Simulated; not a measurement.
# Eu4Ge3, PBE: a self-consistent calculation at fixed positions

Program: an electronic-structure code (development build), plane waves with its own PAW datasets. The cell is a known structure type with other elements put in, at an estimated volume. It was generated, and needn't be a real material.

## Input

Lengths are in Å, energies in eV and positions fractional. Keys for the starting density, mixing and convergence are left out.

```yaml
crystal:
  lattice:
    - [0.0, -2.273232, 3.835774]
    - [0.871386, -2.099577, -3.835774]
    - [11.407468, 0.0, 0.0]
  atoms:
    - { symbol: Eu, position: [0.295, 0.59, 0.115] }
    - { symbol: Ge, position: [0.219, 0.438, 0.343] }
    - { symbol: Eu, position: [0.871, 0.742, 0.387] }
    - { symbol: Eu, position: [0.704, 0.408, 0.888] }
    - { symbol: Ge, position: [0.783, 0.566, 0.651] }
    - { symbol: Ge, position: [0.0, 0.0, 0.0] }
    - { symbol: Eu, position: [0.131, 0.262, 0.607] }
kpoints:
  mp_grid: { grid: [5, 5, 2], shift: [0.0, 0.5, 0.5] }
magnetization:
  spin_polarized: false
scf:
  occupations: { method: cold, width: 0.2672 }
  lower_state_search: "off"
hamiltonian:
  pseudopotentials: { kind: paw }
  xc: pbe
basis:
  ecutwfc: 420
```

## Result

- Free energy: -47923.5597 eV per cell, -6846.2228 eV per atom (its zero depends on the PAW datasets)
- Energy extrapolated to zero smearing: -47922.9797 eV per cell
- Valence electrons: 110
- k-points at the start of the run: 15
- Spin: not polarised

Electrons near each atom are the smooth valence density's integral over a sphere (radii in Å: Eu 1.40, Ge 1.40). The spheres may overlap, only waves up to 11 Å⁻¹ are summed, and the values aren't ionic charges.

| Atom | Electrons |
|---|---|
| Eu 1 | 14.85 |
| Ge 2 | 13.45 |
| Eu 3 | 14.99 |
| Eu 4 | 14.82 |
| Ge 5 | 13.40 |
| Ge 6 | 13.19 |
| Eu 7 | 14.99 |

Long-wave Fourier components of the smooth valence density, as its integral over the cell times exp(-iG·r), in electrons:

| h k l | d, Å | Re | Im |
|---|---|---|---|
| 0 0 1 | 11.113 | -2.30 | -0.99 |
| 0 0 2 | 5.557 | 12.8 | -0.22 |
| 0 1 1 | 3.836 | 24.7 | 0.16 |
| 1 0 0 | 3.836 | 24.7 | -0.16 |
| 1 -1 0 | 3.836 | 24.7 | 0.16 |
| 0 1 0 | 3.762 | -29.9 | 0.15 |
| 1 0 1 | 3.762 | -29.9 | -0.15 |
| 1 -1 -1 | 3.762 | -29.9 | 0.15 |
| 0 0 3 | 3.704 | 31.0 | 2.18 |
| 1 -1 1 | 3.504 | 12.8 | -0.29 |
| 0 1 2 | 3.504 | 12.8 | -0.29 |
| 1 0 -1 | 3.504 | 12.8 | 0.29 |
| 0 1 -1 | 3.341 | -5.24 | -0.51 |
| 1 0 2 | 3.341 | -5.24 | 0.51 |

This state isn't known to be the ground state.
